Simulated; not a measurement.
# In2O6B2, r2SCAN: a self-consistent calculation at fixed positions

Program: an electronic-structure code (development build), plane waves with its own PAW datasets. The cell is strained, with displaced atoms. It was generated, and needn't be a real material.

## Input

Lengths are in Å, energies in eV and positions fractional. Keys for the starting density, mixing and convergence are left out.

```yaml
crystal:
  lattice:
    - [2.470335, 4.266842, 0.000384]
    - [-2.435479, 4.246718, 0.026715]
    - [-2.4752, 1.425559, 5.197817]
  atoms:
    - { symbol: In, position: [0.98398, 0.033031, 0.992589] }
    - { symbol: In, position: [0.488343, 0.006418, 0.476366] }
    - { symbol: O, position: [0.943207, 0.818886, 0.720609] }
    - { symbol: O, position: [0.230317, 0.225703, 0.751482] }
    - { symbol: O, position: [0.531306, 0.508082, 0.722614] }
    - { symbol: O, position: [0.016869, 0.217453, 0.264038] }
    - { symbol: O, position: [0.734261, 0.778347, 0.268654] }
    - { symbol: O, position: [0.498135, 0.48269, 0.250613] }
    - { symbol: B, position: [0.239598, 0.53112, 0.749595] }
    - { symbol: B, position: [0.759558, 0.484865, 0.274384] }
kpoints:
  mp_grid: { grid: [5, 5, 4], shift: [0.0, 0.0, 0.0] }
magnetization:
  spin_polarized: false
scf:
  occupations: { method: fermi_dirac, width: 0.0688 }
  lower_state_search: "off"
hamiltonian:
  pseudopotentials: { kind: paw }
  xc: r2scan
basis:
  ecutwfc: 500
```

## Result

- Free energy: -14954.0829 eV per cell, -1495.4083 eV per atom (its zero depends on the PAW datasets)
- Energy extrapolated to zero smearing: -14954.0829 eV per cell
- Valence electrons: 68
- k-points at the start of the run: 51
- Spin: not polarised

Electrons near each atom are the smooth valence density's integral over a sphere (radii in Å: In 1.40, O 0.95, B 1.15). The spheres may overlap, only waves up to 11 Å⁻¹ are summed, and the values aren't ionic charges.

| Atom | Electrons |
|---|---|
| In 1 | 11.35 |
| In 2 | 11.61 |
| O 3 | 5.89 |
| O 4 | 5.80 |
| O 5 | 5.90 |
| O 6 | 5.99 |
| O 7 | 5.95 |
| O 8 | 5.97 |
| B 9 | 4.74 |
| B 10 | 6.00 |

Long-wave Fourier components of the smooth valence density, as the integral over the cell of the density times exp(-iG·r), in electrons:

| h k l | d, Å | Re | Im |
|---|---|---|---|
| 0 0 1 | 5.180 | -3.32 | -1.14 |
| 1 0 0 | 4.107 | 0.02 | 2.53 |
| 0 1 1 | 4.099 | -0.27 | -2.47 |
| 1 1 0 | 4.099 | 1.12 | -3.01 |
| 1 0 -1 | 3.749 | 7.27 | -2.47 |
| 1 1 1 | 3.743 | 7.49 | 0.85 |
| 0 1 0 | 3.699 | 8.97 | -2.65 |
| 0 1 2 | 2.881 | 22.1 | 2.68 |
| 1 0 1 | 2.863 | 21.7 | 2.41 |
| 1 1 -1 | 2.860 | 21.5 | -2.04 |
| 0 0 2 | 2.590 | -12.8 | 1.76 |
| 1 0 -2 | 2.519 | 0.48 | -0.57 |
| 1 1 2 | 2.518 | 1.59 | -3.07 |
| 0 1 -1 | 2.491 | 0.78 | -2.05 |

This state isn't known to be the ground state.
